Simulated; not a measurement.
# Si2As2Ta2, r2SCAN with spin-orbit coupling: a self-consistent calculation at fixed positions

Program: an electronic-structure code (development build), plane waves with its own PAW datasets. The cell is strained, with displaced atoms. It was generated, and needn't be a real material.

## Input

Lengths are in Å, energies in eV and positions fractional. Keys for the starting density, mixing and convergence are left out.

```yaml
crystal:
  lattice:
    - [3.333824, 0.005317, 0.026089]
    - [0.005317, 3.364275, -0.065425]
    - [0.058582, -0.146912, 7.589299]
  atoms:
    - { symbol: Si, position: [0.013054, 0.994896, 0.012911] }
    - { symbol: Si, position: [0.547376, 0.548864, 0.0072] }
    - { symbol: As, position: [0.509101, 0.087757, 0.575095] }
    - { symbol: As, position: [0.004717, 0.43012, 0.447428] }
    - { symbol: Ta, position: [0.449011, 0.080796, 0.264824] }
    - { symbol: Ta, position: [0.941108, 0.497379, 0.778692] }
kpoints:
  mp_grid: { grid: [5, 5, 3], shift: [0.0, 0.5, 0.0] }
magnetization:
  noncollinear: true
  spin_orbit: true
scf:
  occupations: { method: cold, width: 0.0106 }
hamiltonian:
  pseudopotentials: { kind: paw_fr }
  xc: r2scan
basis:
  ecutwfc: 500
```

## Result

- Free energy: -30838.2084 eV per cell, -5139.7014 eV per atom (its zero depends on the PAW datasets)
- Energy extrapolated to zero smearing: -30838.2084 eV per cell
- Valence electrons: 64
- k-points at the start of the run: 38
- Spin: spinor wavefunctions, with every site's spin moment under 0.01 μB

Electrons near each atom are the smooth valence density's integral over a sphere (radii in Å: Si 1.40, As 1.40, Ta 1.40). The spheres may overlap, only waves up to 11 Å⁻¹ are summed, and the values aren't ionic charges.

| Atom | Electrons |
|---|---|
| Si 1 | 4.44 |
| Si 2 | 4.60 |
| As 3 | 14.93 |
| As 4 | 15.04 |
| Ta 5 | 11.83 |
| Ta 6 | 11.86 |

Long-wave Fourier components of the smooth valence density, as its integral over the cell times exp(-iG·r), in electrons:

| h k l | d, Å | Re | Im |
|---|---|---|---|
| 0 0 1 | 7.584 | -17.9 | 1.26 |
| 0 0 2 | 3.792 | 3.39 | 1.86 |
| 0 1 0 | 3.362 | -1.49 | -13.5 |
| 1 0 0 | 3.333 | -0.06 | 0.99 |
| 0 1 -1 | 3.119 | 1.45 | 15.6 |
| 1 0 1 | 3.070 | -3.73 | 5.43 |
| 1 0 -1 | 3.034 | 6.12 | -3.90 |
| 0 1 1 | 3.030 | -2.86 | 3.89 |
| 0 1 -2 | 2.566 | -0.58 | 9.53 |
| 0 0 3 | 2.528 | -6.35 | 1.71 |
| 1 0 2 | 2.523 | 2.32 | 13.5 |
| 1 0 -2 | 2.485 | 1.97 | -13.1 |
| 0 1 2 | 2.469 | -2.35 | -14.8 |
| 1 1 0 | 2.372 | -23.1 | 0.24 |

This state isn't known to be the ground state.
